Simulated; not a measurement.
# Ge4Ir4Tm4, r2SCAN: a self-consistent calculation at fixed positions

Program: an electronic-structure code (development build), plane waves with its own PAW datasets. The cell is a known structure type with other elements put in, at an estimated volume. It was generated, and needn't be a real material.

## Input

Lengths are in Å, energies in eV and positions fractional. Keys for the starting density, mixing and convergence are left out.

```yaml
crystal:
  lattice:
    - [6.756343, 0.0, 0.0]
    - [0.0, 4.178958, 0.0]
    - [0.0, 0.0, 7.234981]
  atoms:
    - { symbol: Ge, position: [0.31949, 0.25, 0.41591] }
    - { symbol: Ge, position: [0.18051, 0.75, 0.91591] }
    - { symbol: Ge, position: [0.81949, 0.25, 0.08409] }
    - { symbol: Ge, position: [0.68051, 0.75, 0.58409] }
    - { symbol: Ir, position: [0.70834, 0.25, 0.41068] }
    - { symbol: Ir, position: [0.79166, 0.75, 0.91068] }
    - { symbol: Ir, position: [0.20834, 0.25, 0.08932] }
    - { symbol: Ir, position: [0.29166, 0.75, 0.58932] }
    - { symbol: Tm, position: [0.98895, 0.25, 0.69917] }
    - { symbol: Tm, position: [0.51105, 0.75, 0.19917] }
    - { symbol: Tm, position: [0.48895, 0.25, 0.80083] }
    - { symbol: Tm, position: [0.01105, 0.75, 0.30083] }
kpoints:
  mp_grid: { grid: [3, 4, 3], shift: [0.0, 0.5, 0.0] }
magnetization:
  spin_polarized: false
scf:
  occupations: { method: fermi_dirac }
  lower_state_search: standard
hamiltonian:
  pseudopotentials: { kind: paw }
  xc: r2scan
basis:
  ecutwfc: 500
```

## Result

- Free energy: -116704.1642 eV per cell, -9725.3470 eV per atom (its zero depends on the PAW datasets)
- Energy extrapolated to zero smearing: -116703.5443 eV per cell
- Valence electrons: 216
- k-points at the start of the run: 8
- Spin: not polarised

Electrons near each atom are the smooth valence density's integral over a sphere (radii in Å: Ge 1.40, Ir 1.40, Tm 1.40). The spheres may overlap, only waves up to 11 Å⁻¹ are summed, and the values aren't ionic charges.

| Atom | Electrons |
|---|---|
| Ge 1 | 13.49 |
| Ge 2 | 13.49 |
| Ge 3 | 13.49 |
| Ge 4 | 13.49 |
| Ir 5 | 16.32 |
| Ir 6 | 16.32 |
| Ir 7 | 16.32 |
| Ir 8 | 16.32 |
| Tm 9 | 21.04 |
| Tm 10 | 21.04 |
| Tm 11 | 21.04 |
| Tm 12 | 21.04 |

Long-wave Fourier components of the smooth valence density, as its integral over the cell times exp(-iG·r), in electrons:

| h k l | d, Å | Re | Im |
|---|---|---|---|
| 1 0 1 | 4.938 | 5.18 | 0.00 |
| 1 0 -1 | 4.938 | 5.18 | 0.00 |
| 0 1 1 | 3.619 | 19.5 | 0.00 |
| 0 1 -1 | 3.619 | -19.5 | 0.00 |
| 0 0 2 | 3.618 | -14.6 | 0.00 |
| 2 0 0 | 3.378 | 1.25 | 0.00 |
| 1 1 1 | 3.190 | -4.82 | 0.00 |
| 1 1 -1 | 3.190 | -4.82 | 0.00 |
| 1 -1 1 | 3.190 | 4.82 | 0.00 |
| 1 -1 -1 | 3.190 | 4.82 | 0.00 |
| 1 0 2 | 3.189 | -2.68 | 0.00 |
| 1 0 -2 | 3.189 | 2.68 | 0.00 |
| 2 0 1 | 3.061 | -4.09 | 0.00 |
| 2 0 -1 | 3.061 | 4.09 | 0.00 |

This state isn't known to be the ground state.
